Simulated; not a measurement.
# Ge2Ba2Ga2H2, LDA: a self-consistent calculation at fixed positions

Program: an electronic-structure code (development build), plane waves with its own PAW datasets. The cell is strained, with displaced atoms. It was generated, and needn't be a real material.

## Input

Lengths are in Å, energies in eV and positions fractional. Keys for the starting density, mixing and convergence are left out.

```yaml
crystal:
  lattice:
    - [2.226138, 3.812343, -5.193758]
    - [-2.12148, 3.769702, 0.012863]
    - [2.19186, 3.828119, 5.190854]
  atoms:
    - { symbol: Ge, position: [0.430737, 0.306699, 0.879483] }
    - { symbol: Ge, position: [0.945998, 0.363099, 0.40512] }
    - { symbol: Ba, position: [0.001999, 0.012497, 0.985797] }
    - { symbol: Ba, position: [0.498922, 0.011293, 0.516007] }
    - { symbol: Ga, position: [0.049799, 0.644245, 0.604889] }
    - { symbol: Ga, position: [0.570837, 0.619004, 0.110818] }
    - { symbol: H, position: [0.422143, 0.624502, 0.28195] }
    - { symbol: H, position: [0.880051, 0.65953, 0.76854] }
kpoints:
  mp_grid: { grid: [3, 5, 3], shift: [0.5, 0.0, 0.0] }
magnetization:
  spin_polarized: false
scf:
  occupations: { method: gaussian, width: 0.0173 }
  lower_state_search: "off"
hamiltonian:
  pseudopotentials: { kind: paw }
  xc: lda
basis:
  ecutwfc: 420
```

## Result

- Free energy: -27439.6927 eV per cell, -3429.9616 eV per atom (its zero depends on the PAW datasets)
- Energy extrapolated to zero smearing: -27439.6927 eV per cell
- Valence electrons: 76
- k-points at the start of the run: 23
- Spin: not polarised

Electrons near each atom are the smooth valence density's integral over a sphere (radii in Å: Ge 1.40, Ba 1.40, Ga 1.40, H 0.66). The spheres may overlap, only waves up to 11 Å⁻¹ are summed, and the values aren't ionic charges.

| Atom | Electrons |
|---|---|
| Ge 1 | 12.97 |
| Ge 2 | 13.03 |
| Ba 3 | 7.39 |
| Ba 4 | 7.41 |
| Ga 5 | 12.25 |
| Ga 6 | 12.15 |
| H 7 | 0.67 |
| H 8 | 0.66 |

Long-wave Fourier components of the smooth valence density, as its integral over the cell times exp(-iG·r), in electrons:

| h k l | d, Å | Re | Im |
|---|---|---|---|
| 1 0 0 | 6.144 | 0.86 | 0.37 |
| 0 0 1 | 6.119 | -1.63 | 2.68 |
| 1 0 -1 | 5.192 | -30.3 | -0.89 |
| 0 1 1 | 4.001 | 4.41 | 1.80 |
| 1 1 0 | 3.984 | -4.72 | 0.65 |
| 1 0 1 | 3.799 | -11.6 | -0.07 |
| 1 1 1 | 3.794 | -7.89 | -3.54 |
| 0 1 0 | 3.724 | -16.1 | -3.14 |
| 2 0 -1 | 3.155 | -0.17 | -2.35 |
| 1 0 -2 | 3.145 | 1.46 | 0.05 |
| 2 0 0 | 3.072 | 34.9 | 2.40 |
| 0 1 2 | 3.068 | 31.6 | 0.49 |
| 0 0 2 | 3.060 | 13.6 | 1.38 |
| 2 1 0 | 3.059 | 10.4 | -1.11 |

This state isn't known to be the ground state.
